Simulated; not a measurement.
# ZrSi2Cd2, a composed functional: a self-consistent calculation at fixed positions

Program: an electronic-structure code (development build), plane waves with its own PAW datasets. The cell is a known structure type with other elements put in, at an estimated volume, with no exact symmetry. It was generated, and needn't be a real material.

## Input

Lengths are in Å, energies in eV and positions fractional. Keys for the starting density, mixing and convergence are left out.

```yaml
crystal:
  lattice:
    - [-0.0552456, 4.20737402, 0.02834699]
    - [4.11836483, -0.0552456, 0.05635318]
    - [1.95803195, 2.03907862, -5.43013339]
  atoms:
    - { symbol: Zr, position: [0.025298, 0.023454, 0.0053] }
    - { symbol: Si, position: [0.395706, 0.410477, 0.228817] }
    - { symbol: Si, position: [0.62465, 0.545845, 0.778997] }
    - { symbol: Cd, position: [0.753698, 0.24096, 0.475516] }
    - { symbol: Cd, position: [0.145457, 0.827326, 0.475304] }
kpoints:
  mp_grid: { grid: [3, 3, 2], shift: [0, 0, 0] }
magnetization:
  spin_polarized: false
scf:
  occupations: { method: fermi_dirac }
hamiltonian:
  pseudopotentials: { kind: paw }
  xc:
    exchange: pbe
    correlation: pbe
    exx: { coeff: 0.144, omega: 0.26 }
basis:
  ecutwfc: 420
```

## Result

The hybrid ran on the mesh above. Its free energy and density were then corrected to a 5×5×4 mesh, by adding the change that a PBE run showed between the two meshes.

- Free energy: -21967.6466 eV per cell, -4393.5293 eV per atom (its zero depends on the PAW datasets)
- Valence electrons: 60
- k-points at the start of the run: 10
- Spin: not polarised

Electrons near each atom are the smooth valence density's integral over a sphere (radii in Å: Zr 1.40, Si 1.40, Cd 1.40). The spheres may overlap, only waves up to 11 Å⁻¹ are summed, and the values aren't ionic charges.

| Atom | Electrons |
|---|---|
| Zr 1 | 9.81 |
| Si 2 | 3.59 |
| Si 3 | 3.51 |
| Cd 4 | 19.22 |
| Cd 5 | 19.26 |

Long-wave Fourier components of the smooth valence density, as its integral over the cell times exp(-iG·r), in electrons:

| h k l | d, Å | Re | Im |
|---|---|---|---|
| 0 0 1 | 5.471 | -24.3 | -5.70 |
| 1 0 0 | 3.945 | 14.5 | 2.22 |
| 1 0 1 | 3.908 | -4.78 | -5.97 |
| 0 1 0 | 3.888 | 12.2 | -3.40 |
| 0 1 1 | 3.818 | -2.94 | -1.13 |
| 1 -1 0 | 2.982 | -11.1 | -11.6 |
| 1 1 1 | 2.903 | -18.3 | -8.52 |
| 1 0 -1 | 2.775 | -2.23 | -2.08 |
| 0 1 -1 | 2.768 | -0.74 | 1.98 |
| 1 0 2 | 2.736 | 12.7 | 3.69 |
| 0 0 2 | 2.735 | 27.5 | 7.40 |
| 0 1 2 | 2.693 | 12.7 | -0.40 |
| 1 -1 1 | 2.629 | 20.8 | 12.3 |
| 1 -1 -1 | 2.607 | 23.1 | 7.47 |

This state isn't known to be the ground state.
